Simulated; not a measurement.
# F2Ba2O2PdGa, PBEsol: a self-consistent calculation at fixed positions

Program: an electronic-structure code (development build), plane waves with its own PAW datasets. The cell is a crystal's, with a point defect. It was generated, and needn't be a real material.

## Input

Lengths are in Å, energies in eV and positions fractional. Keys for the starting density, mixing and convergence are left out.

```yaml
crystal:
  lattice:
    - [-0.055506, 4.507311, -0.10287]
    - [4.226406, -0.055506, 0.030013]
    - [2.034535, 2.400416, -7.176205]
  atoms:
    - { symbol: F, position: [0.755757, 0.250647, 0.497115] }
    - { symbol: F, position: [0.262606, 0.755696, 0.49118] }
    - { symbol: Ba, position: [0.350473, 0.357852, 0.280927] }
    - { symbol: Ba, position: [0.631876, 0.623021, 0.727178] }
    - { symbol: O, position: [0.486619, 0.988835, 0.009298] }
    - { symbol: O, position: [0.98416, 0.501123, 0.004223] }
    - { symbol: Pd, position: [0.993399, 0.999009, 3.7e-05] }
    - { symbol: Ga, position: [0.675824, 0.844382, 0.363419] }
kpoints:
  mp_grid: { grid: [4, 5, 3], shift: [0.5, 0.5, 0.5] }
magnetization:
  spin_polarized: false
scf:
  occupations: { method: fermi_dirac }
  lower_state_search: "off"
hamiltonian:
  pseudopotentials: { kind: paw }
  xc: pbesol
total_charge: -2
basis:
  ecutwfc: 420
```

## Result

- Free energy: -25076.5679 eV per cell, -3134.5710 eV per atom (its zero depends on the PAW datasets)
- Energy extrapolated to zero smearing: -25076.4907 eV per cell
- Valence electrons: 79
- k-points at the start of the run: 30
- Spin: not polarised

Electrons near each atom are the smooth valence density's integral over a sphere (radii in Å: F 0.96, Ba 1.40, O 0.95, Pd 1.40, Ga 1.40). The spheres may overlap, only waves up to 11 Å⁻¹ are summed, and the values aren't ionic charges.

| Atom | Electrons |
|---|---|
| F 1 | 6.73 |
| F 2 | 6.82 |
| Ba 3 | 7.64 |
| Ba 4 | 7.56 |
| O 5 | 5.54 |
| O 6 | 5.58 |
| Pd 7 | 17.49 |
| Ga 8 | 12.93 |

Long-wave Fourier components of the smooth valence density, as its integral over the cell times exp(-iG·r), in electrons:

| h k l | d, Å | Re | Im |
|---|---|---|---|
| 0 0 1 | 7.133 | 4.34 | -10.1 |
| 1 0 1 | 4.353 | 17.4 | -2.12 |
| 1 0 0 | 4.237 | 2.25 | 9.93 |
| 0 1 0 | 4.066 | 13.0 | 8.74 |
| 0 1 1 | 4.037 | 10.4 | -10.0 |
| 0 0 2 | 3.567 | 24.5 | 10.4 |
| 1 0 2 | 3.349 | 12.0 | -4.41 |
| 1 0 -1 | 3.196 | 15.5 | -7.92 |
| 0 1 -1 | 3.180 | 8.79 | 0.00 |
| 0 1 2 | 3.138 | 9.86 | 4.23 |
| 1 -1 0 | 3.120 | 3.75 | 8.31 |
| 1 1 1 | 3.043 | 5.79 | 7.02 |
| 1 -1 1 | 2.904 | 15.4 | -8.07 |
| 1 1 2 | 2.822 | 11.9 | -8.74 |

This state isn't known to be the ground state.
